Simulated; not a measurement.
# SnLiMgPd, a composed functional: a self-consistent calculation at fixed positions

Program: an electronic-structure code (development build), plane waves with its own PAW datasets. The cell is strained, with displaced atoms. It was generated, and needn't be a real material.

## Input

Lengths are in Å, energies in eV and positions fractional. Keys for the starting density, mixing and convergence are left out.

```yaml
crystal:
  lattice:
    - [0.036118, 3.107889, 3.145534]
    - [3.186583, 0.006115, 3.175538]
    - [3.125528, 3.076837, 0.06717]
  atoms:
    - { symbol: Sn, position: [0.046349, 0.995936, 0.025145] }
    - { symbol: Li, position: [0.735874, 0.759865, 0.789654] }
    - { symbol: Mg, position: [0.438859, 0.472747, 0.505242] }
    - { symbol: Pd, position: [0.287575, 0.329153, 0.17237] }
kpoints:
  mp_grid: { grid: [5, 5, 5], shift: [0.5, 0.5, 0.0] }
magnetization:
  spin_polarized: false
scf:
  occupations: { method: gaussian, width: 0.2428 }
  lower_state_search: "off"
hamiltonian:
  pseudopotentials: { kind: paw }
  xc:
    exchange: { pbe: { weight: 1.0, kappa: 0.731, mu: 0.1465 } }
    correlation: lda
basis:
  ecutwfc: 420
```

## Result

- Free energy: -15116.1991 eV per cell, -3779.0498 eV per atom (its zero depends on the PAW datasets)
- Energy extrapolated to zero smearing: -15116.1806 eV per cell
- Valence electrons: 45
- k-points at the start of the run: 63
- Spin: not polarised

Electrons near each atom are the smooth valence density's integral over a sphere (radii in Å: Sn 1.40, Li 1.40, Mg 1.40, Pd 1.40). The spheres may overlap, only waves up to 11 Å⁻¹ are summed, and the values aren't ionic charges.

| Atom | Electrons |
|---|---|
| Sn 1 | 12.64 |
| Li 2 | 3.15 |
| Mg 3 | 9.47 |
| Pd 4 | 17.68 |

Long-wave Fourier components of the smooth valence density, as the integral over the cell of the density times exp(-iG·r), in electrons:

| h k l | d, Å | Re | Im |
|---|---|---|---|
| 1 1 1 | 3.642 | 4.82 | 3.13 |
| 0 1 0 | 3.632 | -4.37 | -10.7 |
| 1 0 0 | 3.587 | -1.39 | -16.4 |
| 0 0 1 | 3.539 | 8.31 | -10.8 |
| 0 1 1 | 3.137 | 1.67 | 0.60 |
| 1 1 0 | 3.126 | 3.46 | 9.67 |
| 1 0 1 | 3.089 | 0.84 | -3.85 |
| 1 2 1 | 2.249 | 18.1 | -4.71 |
| 2 1 1 | 2.211 | 17.2 | -3.19 |
| 1 -1 0 | 2.210 | 21.3 | 1.89 |
| 1 1 2 | 2.192 | 19.7 | 0.90 |
| 0 1 -1 | 2.184 | 17.7 | -4.36 |
| 1 0 -1 | 2.180 | 19.0 | -3.31 |
| 0 2 1 | 1.907 | 2.31 | 2.40 |

This state isn't known to be the ground state.
